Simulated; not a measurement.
# Au2Br5Cs2, a composed functional: a self-consistent calculation at fixed positions

Program: an electronic-structure code (development build), plane waves with its own PAW datasets. The cell is a crystal's, with a point defect. It was generated, and needn't be a real material.

## Input

Lengths are in Å, energies in eV and positions fractional. Keys for the starting density, mixing and convergence are left out.

```yaml
crystal:
  lattice:
    - [0.02935, 7.698351, -0.001092]
    - [7.662777, 0.02935, 0.007793]
    - [3.840385, 3.864646, -5.566926]
  atoms:
    - { symbol: Au, position: [0.993514, 0.997248, 0.004052] }
    - { symbol: Au, position: [0.502134, 0.502615, 0.997348] }
    - { symbol: Br, position: [0.224697, 0.222968, 0.989721] }
    - { symbol: Br, position: [0.213663, 0.784194, 0.000641] }
    - { symbol: Br, position: [0.775578, 0.770539, 0.019089] }
    - { symbol: Br, position: [0.713021, 0.708762, 0.57749] }
    - { symbol: Br, position: [0.283644, 0.273133, 0.430846] }
    - { symbol: Cs, position: [0.750399, 0.247349, 0.510971] }
    - { symbol: Cs, position: [0.257284, 0.738536, 0.502348] }
kpoints:
  mp_grid: { grid: [3, 3, 3], shift: [0.0, 0.5, 0.0] }
magnetization:
  spin_polarized: false
scf:
  occupations: { method: fermi_dirac }
  lower_state_search: "off"
hamiltonian:
  pseudopotentials: { kind: paw }
  xc:
    exchange: { pbe: { weight: 1.0, kappa: 1.048, mu: 0.1123 } }
    correlation: lda
basis:
  ecutwfc: 420
```

## Result

- Free energy: -51217.5331 eV per cell, -5690.8370 eV per atom (its zero depends on the PAW datasets)
- Energy extrapolated to zero smearing: -51217.4711 eV per cell
- Valence electrons: 91
- k-points at the start of the run: 14
- Spin: not polarised

Electrons near each atom are the smooth valence density's integral over a sphere (radii in Å: Au 1.40, Br 1.40, Cs 1.40). The spheres may overlap, only waves up to 11 Å⁻¹ are summed, and the values aren't ionic charges.

| Atom | Electrons |
|---|---|
| Au 1 | 18.05 |
| Au 2 | 17.91 |
| Br 3 | 6.17 |
| Br 4 | 6.21 |
| Br 5 | 6.22 |
| Br 6 | 6.22 |
| Br 7 | 6.17 |
| Cs 8 | 6.69 |
| Cs 9 | 6.69 |

Long-wave Fourier components of the smooth valence density, as its integral over the cell times exp(-iG·r), in electrons:

| h k l | d, Å | Re | Im |
|---|---|---|---|
| 1 0 1 | 6.334 | 1.30 | -5.53 |
| 1 0 0 | 6.332 | 0.24 | -4.83 |
| 0 1 0 | 6.319 | 0.20 | 6.14 |
| 0 1 1 | 6.307 | 1.74 | 5.44 |
| 0 0 1 | 5.570 | 26.6 | 0.31 |
| 1 1 1 | 5.452 | 26.3 | 1.15 |
| 1 -1 0 | 5.410 | 36.8 | -1.77 |
| 1 1 0 | 3.899 | 25.7 | -0.04 |
| 1 1 2 | 3.894 | 26.5 | -0.26 |
| 1 -1 1 | 3.884 | 33.9 | -2.34 |
| 1 -1 -1 | 3.878 | 34.0 | -1.32 |
| 2 0 1 | 3.849 | 33.7 | -1.83 |
| 0 2 1 | 3.831 | 33.4 | 2.69 |
| 1 0 2 | 3.345 | 7.68 | -4.02 |

This state isn't known to be the ground state.
